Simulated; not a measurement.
# SmSb2O4Cl, PBE: a self-consistent calculation at fixed positions

Program: an electronic-structure code (development build), plane waves with its own PAW datasets. The cell is a known structure type with other elements put in, then strained and with its atoms displaced. It was generated, and needn't be a real material.

## Input

Lengths are in Å, energies in eV and positions fractional. Keys for the starting density, mixing and convergence are left out.

```yaml
crystal:
  lattice:
    - [3.895296, -0.095414, -0.022154]
    - [-0.095414, 3.802328, 0.144679]
    - [-0.050954, 0.332756, 8.753927]
  atoms:
    - { symbol: Sm, position: [0.016906, 0.013508, 0.001583] }
    - { symbol: Sb, position: [0.511669, 0.538196, 0.714316] }
    - { symbol: Sb, position: [0.509684, 0.470742, 0.275767] }
    - { symbol: O, position: [0.493137, 0.003614, 0.850428] }
    - { symbol: O, position: [0.015444, 0.49556, 0.838755] }
    - { symbol: O, position: [0.541029, 0.01502, 0.182226] }
    - { symbol: O, position: [0.02503, 0.485541, 0.168328] }
    - { symbol: Cl, position: [0.007099, 0.037951, 0.491918] }
kpoints:
  mp_grid: { grid: [5, 5, 2], shift: [0.0, 0.5, 0.0] }
magnetization:
  spin_polarized: false
scf:
  occupations: { method: fermi_dirac }
  lower_state_search: "off"
hamiltonian:
  pseudopotentials: { kind: paw }
  xc: pbe
basis:
  ecutwfc: 420
```

## Result

- Free energy: -24562.9961 eV per cell, -3070.3745 eV per atom (its zero depends on the PAW datasets)
- Energy extrapolated to zero smearing: -24562.6458 eV per cell
- Valence electrons: 77
- k-points at the start of the run: 26
- Spin: not polarised

Electrons near each atom are the smooth valence density's integral over a sphere (radii in Å: Sm 1.40, Sb 1.40, O 0.95, Cl 1.28). The spheres may overlap, only waves up to 11 Å⁻¹ are summed, and the values aren't ionic charges.

| Atom | Electrons |
|---|---|
| Sm 1 | 13.80 |
| Sb 2 | 12.85 |
| Sb 3 | 13.18 |
| O 4 | 5.67 |
| O 5 | 5.68 |
| O 6 | 5.75 |
| O 7 | 5.71 |
| Cl 8 | 6.18 |

Long-wave Fourier components of the smooth valence density, as its integral over the cell times exp(-iG·r), in electrons:

| h k l | d, Å | Re | Im |
|---|---|---|---|
| 0 0 1 | 8.735 | 14.5 | -1.41 |
| 0 0 2 | 4.367 | -14.1 | 0.35 |
| 1 0 0 | 3.892 | -5.32 | -0.16 |
| 0 1 0 | 3.791 | -5.10 | -2.60 |
| 0 1 1 | 3.578 | 4.89 | -1.09 |
| 1 0 -1 | 3.566 | 8.81 | -1.53 |
| 1 0 1 | 3.543 | 10.6 | -1.26 |
| 0 1 -1 | 3.385 | 13.9 | -0.19 |
| 0 1 2 | 2.976 | 28.6 | 0.43 |
| 1 0 -2 | 2.918 | 26.6 | -2.58 |
| 0 0 3 | 2.912 | -2.79 | 3.39 |
| 1 0 2 | 2.893 | 28.2 | -1.91 |
| 1 -1 0 | 2.784 | 10.3 | 1.82 |
| 0 1 -2 | 2.761 | 24.7 | -2.84 |

This state isn't known to be the ground state.
